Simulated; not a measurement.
# Sc2Na2As2, r2SCAN: a self-consistent calculation at fixed positions

Program: an electronic-structure code (development build), plane waves with its own PAW datasets. The cell is disordered. It was generated, and needn't be a real material.

## Input

Lengths are in Å, energies in eV and positions fractional. Keys for the starting density, mixing and convergence are left out.

```yaml
crystal:
  lattice:
    - [5.839983, -0.831506, -0.636176]
    - [-0.390079, 5.281526, -0.315001]
    - [-1.070177, 0.890559, 5.336937]
  atoms:
    - { symbol: Sc, position: [0.117997, 0.452929, 0.347132] }
    - { symbol: Sc, position: [0.421979, 0.007184, 0.560531] }
    - { symbol: Na, position: [0.664942, 0.528114, 0.856827] }
    - { symbol: Na, position: [0.848747, 0.877247, 0.412697] }
    - { symbol: As, position: [0.912056, 0.095188, 0.926611] }
    - { symbol: As, position: [0.372615, 0.813275, 0.05207] }
kpoints:
  mp_grid: { grid: [3, 4, 4], shift: [0.5, 0.0, 0.5] }
magnetization:
  spin_polarized: false
scf:
  occupations: { method: fermi_dirac }
  lower_state_search: "off"
hamiltonian:
  pseudopotentials: { kind: paw }
  xc: r2scan
basis:
  ecutwfc: 500
```

## Result

- Free energy: -16987.3468 eV per cell, -2831.2245 eV per atom (its zero depends on the PAW datasets)
- Energy extrapolated to zero smearing: -16987.2606 eV per cell
- Valence electrons: 70
- k-points at the start of the run: 24
- Spin: not polarised

Electrons near each atom are the smooth valence density's integral over a sphere (radii in Å: Sc 1.40, Na 1.40, As 1.40). The spheres may overlap, only waves up to 11 Å⁻¹ are summed, and the values aren't ionic charges.

| Atom | Electrons |
|---|---|
| Sc 1 | 9.33 |
| Sc 2 | 9.36 |
| Na 3 | 8.32 |
| Na 4 | 8.38 |
| As 5 | 13.90 |
| As 6 | 13.92 |

Long-wave Fourier components of the smooth valence density, as its integral over the cell times exp(-iG·r), in electrons:

| h k l | d, Å | Re | Im |
|---|---|---|---|
| 1 0 0 | 5.536 | 1.23 | 0.44 |
| 0 0 1 | 5.222 | 9.11 | -0.21 |
| 0 1 0 | 5.184 | 14.1 | 8.57 |
| 1 0 -1 | 4.544 | 9.26 | 8.45 |
| 1 -1 0 | 4.174 | -4.75 | 13.9 |
| 1 -1 -1 | 3.806 | -9.41 | 2.65 |
| 0 1 1 | 3.787 | 7.47 | 5.37 |
| 0 1 -1 | 3.579 | -5.24 | -0.68 |
| 1 1 0 | 3.486 | 4.20 | -10.2 |
| 1 0 1 | 3.330 | -11.1 | -2.31 |
| 1 1 -1 | 3.127 | 15.2 | -26.2 |
| 1 -1 1 | 2.898 | 5.65 | 12.5 |
| 2 0 -1 | 2.823 | -0.02 | 5.48 |
| 2 0 0 | 2.768 | 2.52 | 17.4 |

This state isn't known to be the ground state.
